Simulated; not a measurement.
# Ir3Co2, PBE0: a self-consistent calculation at fixed positions

Program: an electronic-structure code (development build), plane waves with its own PAW datasets. The cell is a known structure type with other elements put in, then strained and with its atoms displaced. It was generated, and needn't be a real material.

## Input

Lengths are in Å, energies in eV and positions fractional. Keys for the starting density, mixing and convergence are left out.

```yaml
crystal:
  lattice:
    - [0.017039, 3.058239, -0.034846]
    - [3.150655, 0.017039, 0.020864]
    - [1.539414, 1.611848, -6.588796]
  atoms:
    - { symbol: Ir, position: [0.390241, 0.362827, 0.265826] }
    - { symbol: Ir, position: [0.614537, 0.697602, 0.741144] }
    - { symbol: Co, position: [0.737879, 0.270971, 0.509842] }
    - { symbol: Co, position: [0.258976, 0.733123, 0.496404] }
    - { symbol: Ir, position: [0.016577, 0.044095, 0.000922] }
kpoints:
  mp_grid: { grid: [4, 4, 2], shift: [0, 0, 0] }
magnetization:
  spin_polarized: false
scf:
  occupations: { method: fermi_dirac, width: 0.0226 }
hamiltonian:
  pseudopotentials: { kind: paw }
  xc: pbe0
basis:
  ecutwfc: 420
```

## Result

The hybrid ran on the mesh above. Its free energy and density were then corrected to a 6×6×3 mesh, by adding the change that a PBE run showed between the two meshes.

- Free energy: -46043.1457 eV per cell, -9208.6291 eV per atom (its zero depends on the PAW datasets)
- Valence electrons: 85
- k-points at the start of the run: 20
- Spin: not polarised

Electrons near each atom are the smooth valence density's integral over a sphere (radii in Å: Ir 1.40, Co 1.39). The spheres may overlap, only waves up to 11 Å⁻¹ are summed, and the values aren't ionic charges.

| Atom | Electrons |
|---|---|
| Ir 1 | 16.59 |
| Ir 2 | 16.59 |
| Co 3 | 18.91 |
| Co 4 | 18.85 |
| Ir 5 | 15.90 |

Long-wave Fourier components of the smooth valence density, as its integral over the cell times exp(-iG·r), in electrons:

| h k l | d, Å | Re | Im |
|---|---|---|---|
| 0 0 1 | 6.580 | -18.9 | 0.58 |
| 0 0 2 | 3.290 | 15.7 | -0.22 |
| 0 1 0 | 3.073 | -3.10 | -0.85 |
| 0 1 1 | 3.054 | -2.45 | 0.54 |
| 1 0 1 | 2.993 | -1.09 | -0.66 |
| 1 0 0 | 2.963 | -6.80 | -0.84 |
| 0 1 -1 | 2.575 | 24.8 | -4.74 |
| 0 1 2 | 2.542 | 13.2 | -4.48 |
| 1 0 2 | 2.536 | 22.5 | -1.78 |
| 1 0 -1 | 2.482 | 21.6 | -0.63 |
| 1 1 1 | 2.206 | -1.40 | -5.11 |
| 0 0 3 | 2.193 | -10.6 | 0.88 |
| 1 -1 0 | 2.182 | -1.48 | 2.85 |
| 1 1 2 | 2.096 | 25.8 | -3.29 |

This state isn't known to be the ground state.
